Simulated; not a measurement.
# Mg2Ba2Si2, r2SCAN: a self-consistent calculation at fixed positions

Program: an electronic-structure code (development build), plane waves with its own PAW datasets. The cell is strained, with displaced atoms. It was generated, and needn't be a real material.

## Input

Lengths are in Å, energies in eV and positions fractional. Keys for the starting density, mixing and convergence are left out.

```yaml
crystal:
  lattice:
    - [4.655606, 0.018192, -0.051247]
    - [0.018192, 4.661198, -0.115504]
    - [-0.087488, -0.197183, 7.889519]
  atoms:
    - { symbol: Mg, position: [0.939526, 0.95186, 0.024491] }
    - { symbol: Mg, position: [0.469232, 0.501763, 0.000532] }
    - { symbol: Ba, position: [0.542956, 0.969152, 0.644937] }
    - { symbol: Ba, position: [0.986686, 0.508401, 0.372262] }
    - { symbol: Si, position: [0.53351, 0.949959, 0.204138] }
    - { symbol: Si, position: [0.031329, 0.493145, 0.812163] }
kpoints:
  mp_grid: { grid: [4, 4, 3], shift: [0.5, 0.5, 0.5] }
magnetization:
  spin_polarized: false
scf:
  occupations: { method: fermi_dirac }
  lower_state_search: "off"
hamiltonian:
  pseudopotentials: { kind: paw }
  xc: r2scan
basis:
  ecutwfc: 500
```

## Result

- Free energy: -17061.7149 eV per cell, -2843.6192 eV per atom (its zero depends on the PAW datasets)
- Energy extrapolated to zero smearing: -17061.7045 eV per cell
- Valence electrons: 48
- k-points at the start of the run: 24
- Spin: not polarised

Electrons near each atom are the smooth valence density's integral over a sphere (radii in Å: Mg 1.40, Ba 1.40, Si 1.40). The spheres may overlap, only waves up to 11 Å⁻¹ are summed, and the values aren't ionic charges.

| Atom | Electrons |
|---|---|
| Mg 1 | 9.03 |
| Mg 2 | 9.00 |
| Ba 3 | 7.38 |
| Ba 4 | 7.39 |
| Si 5 | 3.27 |
| Si 6 | 3.20 |

Long-wave Fourier components of the smooth valence density, as the integral over the cell of the density times exp(-iG·r), in electrons:

| h k l | d, Å | Re | Im |
|---|---|---|---|
| 0 0 1 | 7.881 | 10.1 | -0.99 |
| 0 1 0 | 4.657 | -0.60 | 4.76 |
| 1 0 0 | 4.655 | -0.23 | 3.67 |
| 0 1 -1 | 4.099 | -0.74 | -0.88 |
| 1 0 -1 | 4.047 | -1.38 | 5.01 |
| 1 0 1 | 3.970 | -0.32 | -4.54 |
| 0 0 2 | 3.940 | 10.5 | -1.93 |
| 0 1 1 | 3.925 | 0.28 | 4.40 |
| 1 1 0 | 3.304 | 2.06 | 6.28 |
| 1 -1 0 | 3.281 | 4.49 | 4.41 |
| 1 1 -1 | 3.103 | 16.5 | 6.81 |
| 0 1 -2 | 3.084 | -2.87 | 12.1 |
| 1 -1 1 | 3.050 | 16.6 | 0.43 |
| 1 0 -2 | 3.040 | -1.60 | -5.29 |

This state isn't known to be the ground state.
